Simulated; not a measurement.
# O3PbTi, r2SCAN +U: a self-consistent calculation at fixed positions

Program: an electronic-structure code (development build), plane waves with its own PAW datasets. The cell is strained, with displaced atoms. It was generated, and needn't be a real material.

## Input

Lengths are in Å, energies in eV and positions fractional. Keys for the starting density, mixing and convergence are left out.

```yaml
crystal:
  lattice:
    - [4.02220574, 0.00077156, -0.00238848]
    - [0.00077156, 4.01796963, 0.00031518]
    - [-0.00252974, 0.00033382, 4.26058956]
  atoms:
    - { symbol: O, position: [0.50564726, 0.00498637, 0.61786458] }
    - { symbol: O, position: [0.01928486, 0.49995084, 0.63017418] }
    - { symbol: O, position: [0.52144591, 0.47970988, 0.12641736] }
    - { symbol: Pb, position: [0.99793608, 0.0095392, 0.01312338] }
    - { symbol: Ti, position: [0.48829949, 0.49158308, 0.51249367] }
kpoints:
  mp_grid: { grid: [5, 5, 4], shift: [0.5, 0.5, 0.5] }
magnetization:
  spin_polarized: true
scf:
  occupations: { method: fermi_dirac, width: 0.0342 }
hamiltonian:
  pseudopotentials: { kind: paw }
  xc: r2scan
  hubbard:
    projectors: all-electron-ortho-atomic
    sites: [{ species: Ti, l: d, u_eff: 2.27 }]
basis:
  ecutwfc: 500
```

## Result

- Free energy: -16133.4622 eV per cell, -3226.6924 eV per atom (its zero depends on the PAW datasets)
- Energy extrapolated to zero smearing: -16133.4622 eV per cell
- Valence electrons: 44
- k-points at the start of the run: 50
- Spin: collinear, with every site's spin moment under 0.01 μB

Electrons near each atom are the smooth valence density's integral over a sphere (radii in Å: O 0.95, Pb 1.40, Ti 1.40). The spheres may overlap, only waves up to 11 Å⁻¹ are summed, and the values aren't ionic charges.

| Atom | Electrons |
|---|---|
| O 1 | 5.69 |
| O 2 | 5.69 |
| O 3 | 5.80 |
| Pb 4 | 11.75 |
| Ti 5 | 12.02 |

Eigenvalues of the Hubbard occupation matrices (spin up; spin down):

- Ti 5 3d: 0.13 0.20 0.20 0.26 0.31; 0.13 0.20 0.20 0.26 0.31

Long-wave Fourier components of the smooth valence density, as the integral over the cell of the density times exp(-iG·r), in electrons:

| h k l | d, Å | Re | Im |
|---|---|---|---|
| 0 0 1 | 4.261 | -2.95 | 3.53 |
| 1 0 0 | 4.022 | -4.27 | -0.28 |
| 0 1 0 | 4.018 | -4.26 | -1.85 |
| 1 0 -1 | 2.926 | 10.6 | -0.96 |
| 0 1 1 | 2.923 | 10.5 | 1.42 |
| 1 0 1 | 2.923 | 12.1 | 3.49 |
| 0 1 -1 | 2.923 | 11.1 | -2.10 |
| 1 1 0 | 2.843 | 9.45 | 1.35 |
| 1 -1 0 | 2.842 | 9.33 | 0.07 |
| 1 1 -1 | 2.366 | 8.38 | 6.46 |
| 1 -1 -1 | 2.365 | 8.66 | 7.17 |
| 1 1 1 | 2.364 | 7.13 | -9.49 |
| 1 -1 1 | 2.363 | 6.58 | -8.60 |
| 0 0 2 | 2.130 | 9.77 | -11.6 |

This state isn't known to be the ground state.
